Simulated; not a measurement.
# Fe2LuSi2, PBE: a self-consistent calculation at fixed positions

Program: an electronic-structure code (development build), plane waves with its own PAW datasets. The cell is a known structure type with other elements put in, then strained and with its atoms displaced. It was generated, and needn't be a real material.

## Input

Lengths are in Å, energies in eV and positions fractional. Keys for the starting density, mixing and convergence are left out.

```yaml
crystal:
  lattice:
    - [0.0445, 3.74663, -0.078913]
    - [3.828741, 0.0445, 0.016402]
    - [1.914852, 2.000302, -5.256521]
  atoms:
    - { symbol: Fe, position: [0.766727, 0.244336, 0.493528] }
    - { symbol: Fe, position: [0.26997, 0.74296, 0.50548] }
    - { symbol: Lu, position: [0.030171, 0.000572, 0.984834] }
    - { symbol: Si, position: [0.37303, 0.380618, 0.262642] }
    - { symbol: Si, position: [0.61594, 0.619373, 0.758187] }
kpoints:
  mp_grid: { grid: [5, 5, 4], shift: [0.0, 0.5, 0.5] }
magnetization:
  spin_polarized: false
scf:
  occupations: { method: fermi_dirac }
  lower_state_search: "off"
hamiltonian:
  pseudopotentials: { kind: paw }
  xc: pbe
basis:
  ecutwfc: 420
```

## Result

- Free energy: -24967.8138 eV per cell, -4993.5628 eV per atom (its zero depends on the PAW datasets)
- Energy extrapolated to zero smearing: -24967.7162 eV per cell
- Valence electrons: 65
- k-points at the start of the run: 50
- Spin: not polarised

Electrons near each atom are the smooth valence density's integral over a sphere (radii in Å: Fe 1.40, Lu 1.40, Si 1.40). The spheres may overlap, only waves up to 11 Å⁻¹ are summed, and the values aren't ionic charges.

| Atom | Electrons |
|---|---|
| Fe 1 | 16.19 |
| Fe 2 | 16.18 |
| Lu 3 | 22.90 |
| Si 4 | 3.95 |
| Si 5 | 3.85 |

Long-wave Fourier components of the smooth valence density, as its integral over the cell times exp(-iG·r), in electrons:

| h k l | d, Å | Re | Im |
|---|---|---|---|
| 0 0 1 | 5.222 | -7.05 | 1.98 |
| 0 1 0 | 3.605 | 16.3 | -0.07 |
| 0 1 1 | 3.583 | 15.7 | 1.85 |
| 1 0 1 | 3.571 | 17.7 | -1.86 |
| 1 0 0 | 3.479 | 15.8 | -3.58 |
| 1 1 1 | 2.709 | -3.87 | -0.06 |
| 1 -1 0 | 2.645 | -3.95 | 0.43 |
| 0 0 2 | 2.611 | 34.9 | 3.32 |
| 1 0 2 | 2.603 | 14.9 | 0.12 |
| 0 1 -1 | 2.587 | 17.3 | -1.44 |
| 0 1 2 | 2.564 | 17.7 | 2.81 |
| 1 0 -1 | 2.498 | 14.8 | -4.10 |
| 1 1 2 | 2.428 | 34.5 | -1.40 |
| 1 -1 1 | 2.394 | 34.0 | -4.31 |

This state isn't known to be the ground state.
